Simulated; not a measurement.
# W2Zn2O8, PBE: a self-consistent calculation at fixed positions

Program: an electronic-structure code (development build), plane waves with its own PAW datasets. The cell is strained, with displaced atoms. It was generated, and needn't be a real material.

## Input

Lengths are in Å, energies in eV and positions fractional. Keys for the starting density, mixing and convergence are left out.

```yaml
crystal:
  lattice:
    - [4.639525, -0.01848, 0.047138]
    - [-0.022533, 5.674124, -0.014817]
    - [-0.0028, -0.012558, 4.875609]
  atoms:
    - { symbol: W, position: [0.999093, 0.169549, 0.27593] }
    - { symbol: W, position: [0.995535, 0.830658, 0.743566] }
    - { symbol: Zn, position: [0.530443, 0.688329, 0.233097] }
    - { symbol: Zn, position: [0.502007, 0.323279, 0.759912] }
    - { symbol: O, position: [0.219254, 0.100316, 0.942348] }
    - { symbol: O, position: [0.790867, 0.121699, 0.58062] }
    - { symbol: O, position: [0.785668, 0.937468, 0.064124] }
    - { symbol: O, position: [0.225666, 0.899314, 0.427958] }
    - { symbol: O, position: [0.252474, 0.372087, 0.398761] }
    - { symbol: O, position: [0.75665, 0.375115, 0.102087] }
    - { symbol: O, position: [0.738843, 0.607016, 0.592083] }
    - { symbol: O, position: [0.26136, 0.62875, 0.90996] }
kpoints:
  mp_grid: { grid: [4, 3, 4], shift: [0.0, 0.0, 0.0] }
magnetization:
  spin_polarized: false
scf:
  occupations: { method: fermi_dirac }
  lower_state_search: "off"
hamiltonian:
  pseudopotentials: { kind: paw }
  xc: pbe
basis:
  ecutwfc: 420
```

## Result

- Free energy: -31948.9088 eV per cell, -2662.4091 eV per atom (its zero depends on the PAW datasets)
- Energy extrapolated to zero smearing: -31948.9088 eV per cell
- Valence electrons: 100
- k-points at the start of the run: 26
- Spin: not polarised

Electrons near each atom are the smooth valence density's integral over a sphere (radii in Å: W 1.40, Zn 1.40, O 0.95). The spheres may overlap, only waves up to 11 Å⁻¹ are summed, and the values aren't ionic charges.

| Atom | Electrons |
|---|---|
| W 1 | 14.19 |
| W 2 | 13.29 |
| Zn 3 | 11.51 |
| Zn 4 | 11.62 |
| O 5 | 5.81 |
| O 6 | 5.92 |
| O 7 | 5.87 |
| O 8 | 5.82 |
| O 9 | 5.82 |
| O 10 | 5.77 |
| O 11 | 5.73 |
| O 12 | 5.71 |

Long-wave Fourier components of the smooth valence density, as its integral over the cell times exp(-iG·r), in electrons:

| h k l | d, Å | Re | Im |
|---|---|---|---|
| 0 1 0 | 5.674 | 4.23 | -1.93 |
| 0 0 1 | 4.875 | 0.17 | -0.40 |
| 1 0 0 | 4.639 | 4.17 | 2.16 |
| 0 1 -1 | 3.707 | 1.57 | 1.91 |
| 0 1 1 | 3.688 | -1.28 | 0.42 |
| 1 -1 0 | 3.606 | 19.0 | 0.19 |
| 1 1 0 | 3.578 | 19.4 | -2.36 |
| 1 0 1 | 3.377 | -2.18 | -0.47 |
| 1 0 -1 | 3.345 | -3.34 | 0.33 |
| 1 -1 1 | 2.914 | 24.0 | 0.17 |
| 1 1 1 | 2.890 | -25.1 | 4.24 |
| 1 -1 -1 | 2.884 | -26.0 | 1.40 |
| 1 1 -1 | 2.879 | 27.2 | -0.95 |
| 0 2 0 | 2.837 | -11.4 | -0.35 |

This state isn't known to be the ground state.
